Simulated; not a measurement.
# La, r2SCAN: a self-consistent calculation at fixed positions

Program: an electronic-structure code (development build), plane waves with its own PAW datasets. The system is an isolated atom, molecule or cluster in a periodic box.

## Input

Lengths are in Å, energies in eV and positions fractional. Keys for the starting density, mixing and convergence are left out.

```yaml
crystal:
  lattice:
    - [11.504523, 0.0, 0.0]
    - [0.0, 11.388104, 0.0]
    - [0.0, 0.0, 11.037778]
  atoms:
    - { symbol: La, position: [0.494867, 0.630797, 0.218576] }
kpoints:
  mp_grid: { grid: [1, 1, 1], shift: [0.0, 0.0, 0.0] }
magnetization:
  spin_polarized: false
scf:
  occupations: { method: gaussian, width: 0.0197 }
  lower_state_search: "off"
hamiltonian:
  pseudopotentials: { kind: paw }
  xc: r2scan
basis:
  ecutwfc: 500
```

## Result

- Free energy: -6259.7630 eV per cell, -6259.7630 eV per atom (its zero depends on the PAW datasets)
- Energy extrapolated to zero smearing: -6259.7552 eV per cell
- Valence electrons: 11
- k-points at the start of the run: 1
- Spin: not polarised

Electrons near each atom are the smooth valence density's integral over a sphere (radii in Å: La 1.40). The spheres may overlap, only waves up to 11 Å⁻¹ are summed, and the values aren't ionic charges.

| Atom | Electrons |
|---|---|
| La 1 | 8.01 |

Long-wave Fourier components of the smooth valence density, as its integral over the cell times exp(-iG·r), in electrons:

| h k l | d, Å | Re | Im |
|---|---|---|---|
| 1 0 0 | 11.505 | -9.92 | -0.32 |
| 0 1 0 | 11.388 | -6.76 | 7.28 |
| 0 0 1 | 11.038 | 1.93 | -9.65 |
| 1 1 0 | 8.094 | 6.37 | -6.43 |
| 1 -1 0 | 8.094 | 5.95 | 6.82 |
| 1 0 1 | 7.965 | -2.05 | 8.75 |
| 1 0 -1 | 7.965 | -1.48 | -8.86 |
| 0 1 1 | 7.926 | 5.25 | 7.28 |
| 0 1 -1 | 7.926 | -7.65 | -4.70 |
| 1 1 1 | 6.527 | -4.61 | -6.85 |
| 1 1 -1 | 6.527 | 6.89 | 4.55 |
| 1 -1 1 | 6.527 | 7.17 | -4.10 |
| 1 -1 -1 | 6.527 | -5.04 | 6.54 |
| 2 0 0 | 5.752 | 7.62 | 0.49 |

This state isn't known to be the ground state.
